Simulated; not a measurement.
# CrRb2F6, r2SCAN +U: a self-consistent calculation at fixed positions

Program: an electronic-structure code (development build), plane waves with its own PAW datasets. The cell matches entry 1541454 of the Crystallography Open Database, at 0.997 times its volume per atom.

## Input

Lengths are in Å, energies in eV and positions fractional. Keys for the starting density, mixing and convergence are left out.

```yaml
crystal:
  lattice:
    - [0.0, 4.257581, 4.257581]
    - [4.257581, 0.0, 4.257581]
    - [4.257581, 4.257581, 0.0]
  atoms:
    - { symbol: Cr, position: [0.0, 0.0, 0.0] }
    - { symbol: Rb, position: [0.25, 0.25, 0.25] }
    - { symbol: Rb, position: [0.75, 0.75, 0.75] }
    - { symbol: F, position: [0.798, 0.202, 0.202] }
    - { symbol: F, position: [0.202, 0.798, 0.202] }
    - { symbol: F, position: [0.202, 0.798, 0.798] }
    - { symbol: F, position: [0.798, 0.202, 0.798] }
    - { symbol: F, position: [0.202, 0.202, 0.798] }
    - { symbol: F, position: [0.798, 0.798, 0.202] }
kpoints:
  mp_grid: { grid: [4, 4, 4], shift: [0.0, 0.0, 0.0] }
magnetization:
  spin_polarized: true
  magnetic_field: -4.8
scf:
  occupations: { method: gaussian, width: 0.0216 }
hamiltonian:
  pseudopotentials: { kind: paw }
  xc: r2scan
  hubbard: { projectors: atomic, sites: [{ species: Cr, l: d, u_eff: 5.82 }] }
basis:
  ecutwfc: 500
```

## Result

- Free energy: -14800.3814 eV per cell, -1644.4868 eV per atom (its zero depends on the PAW datasets)
- Energy extrapolated to zero smearing: -14800.3814 eV per cell
- Valence electrons: 74
- k-points at the start of the run: 36 (the crystal's symmetry wasn't imposed)
- Spin: collinear
- Total spin moment of the cell: about -2.0 μB

Electrons near each atom are the smooth valence density's integral over a sphere (radii in Å: Cr 1.40, Rb 1.40, F 0.96). The spheres may overlap, only waves up to 11 Å⁻¹ are summed, and the values aren't ionic charges. The spin moments are the program's own, from other spheres that don't overlap.

| Atom | Electrons | Spin moment, μB |
|---|---|---|
| Cr 1 | 17.29 | -1.57 |
| Rb 2 | 7.46 | 0.00 |
| Rb 3 | 7.46 | 0.00 |
| F 4 | 6.82 | 0.00 |
| F 5 | 6.82 | 0.00 |
| F 6 | 6.82 | 0.00 |
| F 7 | 6.82 | 0.00 |
| F 8 | 6.82 | 0.00 |
| F 9 | 6.82 | 0.00 |

Eigenvalues of the Hubbard occupation matrices (spin up; spin down):

- Cr 1 3d: 0.26 0.26 0.31 0.49 0.49; 0.41 0.53 0.53 0.97 0.97

Long-wave Fourier components of the smooth valence density, as its integral over the cell times exp(-iG·r), in electrons:

| h k l | d, Å | Re | Im |
|---|---|---|---|
| 0 0 1 | 4.916 | 23.0 | 0.00 |
| 0 1 0 | 4.916 | 22.9 | 0.00 |
| 1 0 0 | 4.916 | 22.9 | 0.00 |
| 1 1 1 | 4.916 | 22.9 | 0.00 |
| 0 1 1 | 4.258 | 14.0 | 0.00 |
| 1 0 1 | 4.258 | 14.0 | 0.00 |
| 1 1 0 | 4.258 | 14.0 | 0.00 |
| 0 1 -1 | 3.011 | 10.4 | 0.00 |
| 1 0 -1 | 3.011 | 10.4 | 0.00 |
| 1 1 2 | 3.011 | 10.4 | 0.00 |
| 1 -1 0 | 3.011 | 10.3 | 0.00 |
| 1 2 1 | 3.011 | 10.3 | 0.00 |
| 2 1 1 | 3.011 | 10.3 | 0.00 |
| 1 1 -1 | 2.567 | 6.28 | 0.00 |

This state isn't known to be the ground state.
